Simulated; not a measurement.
# K2Br4Au2Li4Sb2, a composed functional: a self-consistent calculation at fixed positions

Program: an electronic-structure code (development build), plane waves with its own PAW datasets. The cell is a stack of two films. It was generated, and needn't be a real material.

## Input

Lengths are in Å, energies in eV and positions fractional. Keys for the starting density, mixing and convergence are left out.

```yaml
crystal:
  lattice:
    - [4.851374, 0.008397, -0.000582]
    - [2.418415, -4.205159, -0.002939]
    - [-0.001987, 0.010449, 16.608669]
  atoms:
    - { symbol: K, position: [0.458869, 0.198301, 0.150122] }
    - { symbol: K, position: [0.789559, 0.546944, 0.456081] }
    - { symbol: Br, position: [0.796679, 0.54588, 0.22679] }
    - { symbol: Br, position: [0.120801, 0.868517, 0.530533] }
    - { symbol: Br, position: [0.140627, 0.875222, 0.072067] }
    - { symbol: Br, position: [0.455839, 0.19634, 0.381039] }
    - { symbol: Au, position: [0.949782, 0.783519, 0.739213] }
    - { symbol: Au, position: [0.297207, 0.095156, 0.91435] }
    - { symbol: Li, position: [0.623065, 0.447613, 0.691653] }
    - { symbol: Li, position: [0.961487, 0.780488, 0.875693] }
    - { symbol: Sb, position: [0.308022, 0.102319, 0.779467] }
    - { symbol: Sb, position: [0.61195, 0.444446, 0.961494] }
    - { symbol: Li, position: [0.270611, 0.129095, 0.646484] }
    - { symbol: Li, position: [0.617238, 0.448031, 0.824946] }
kpoints:
  mp_grid: { grid: [4, 4, 1], shift: [0.0, 0.0, 0.0] }
magnetization:
  spin_polarized: false
scf:
  occupations: { method: gaussian, width: 0.1521 }
  lower_state_search: "off"
hamiltonian:
  pseudopotentials: { kind: paw }
  xc:
    exchange: { pbe: { weight: 1.0, kappa: 1.286, mu: 0.2214 } }
    correlation: { pbe: { weight: 1.0, beta: 0.0361 } }
basis:
  ecutwfc: 420
```

## Result

- Free energy: -54515.6623 eV per cell, -3893.9759 eV per atom (its zero depends on the PAW datasets)
- Energy extrapolated to zero smearing: -54515.6047 eV per cell
- Valence electrons: 126
- k-points at the start of the run: 10
- Spin: not polarised

Electrons near each atom are the smooth valence density's integral over a sphere (radii in Å: K 1.40, Br 1.40, Au 1.40, Li 1.40, Sb 1.40). The spheres may overlap, only waves up to 11 Å⁻¹ are summed, and the values aren't ionic charges.

| Atom | Electrons |
|---|---|
| K 1 | 7.90 |
| K 2 | 7.90 |
| Br 3 | 6.04 |
| Br 4 | 6.07 |
| Br 5 | 6.06 |
| Br 6 | 6.06 |
| Au 7 | 17.91 |
| Au 8 | 18.13 |
| Li 9 | 2.57 |
| Li 10 | 2.99 |
| Sb 11 | 13.60 |
| Sb 12 | 13.14 |
| Li 13 | 2.91 |
| Li 14 | 3.07 |

Long-wave Fourier components of the smooth valence density, as its integral over the cell times exp(-iG·r), in electrons:

| h k l | d, Å | Re | Im |
|---|---|---|---|
| 0 0 1 | 16.609 | 24.4 | 33.1 |
| 0 0 2 | 8.304 | -5.70 | 19.0 |
| 0 0 3 | 5.536 | -8.68 | -10.2 |
| 1 0 0 | 4.210 | -5.60 | -10.3 |
| 0 1 0 | 4.209 | 10.8 | -5.86 |
| 1 1 0 | 4.197 | -12.9 | -5.57 |
| 0 0 4 | 4.152 | 15.2 | 24.2 |
| 0 1 -1 | 4.082 | 12.7 | -28.5 |
| 1 0 1 | 4.081 | -1.85 | -0.94 |
| 1 0 -1 | 4.080 | -26.9 | -20.4 |
| 0 1 1 | 4.079 | -0.99 | 2.68 |
| 1 1 -1 | 4.070 | 2.66 | -1.83 |
| 1 1 1 | 4.068 | 1.39 | -11.9 |
| 0 1 -2 | 3.756 | -19.6 | -7.98 |

This state isn't known to be the ground state.
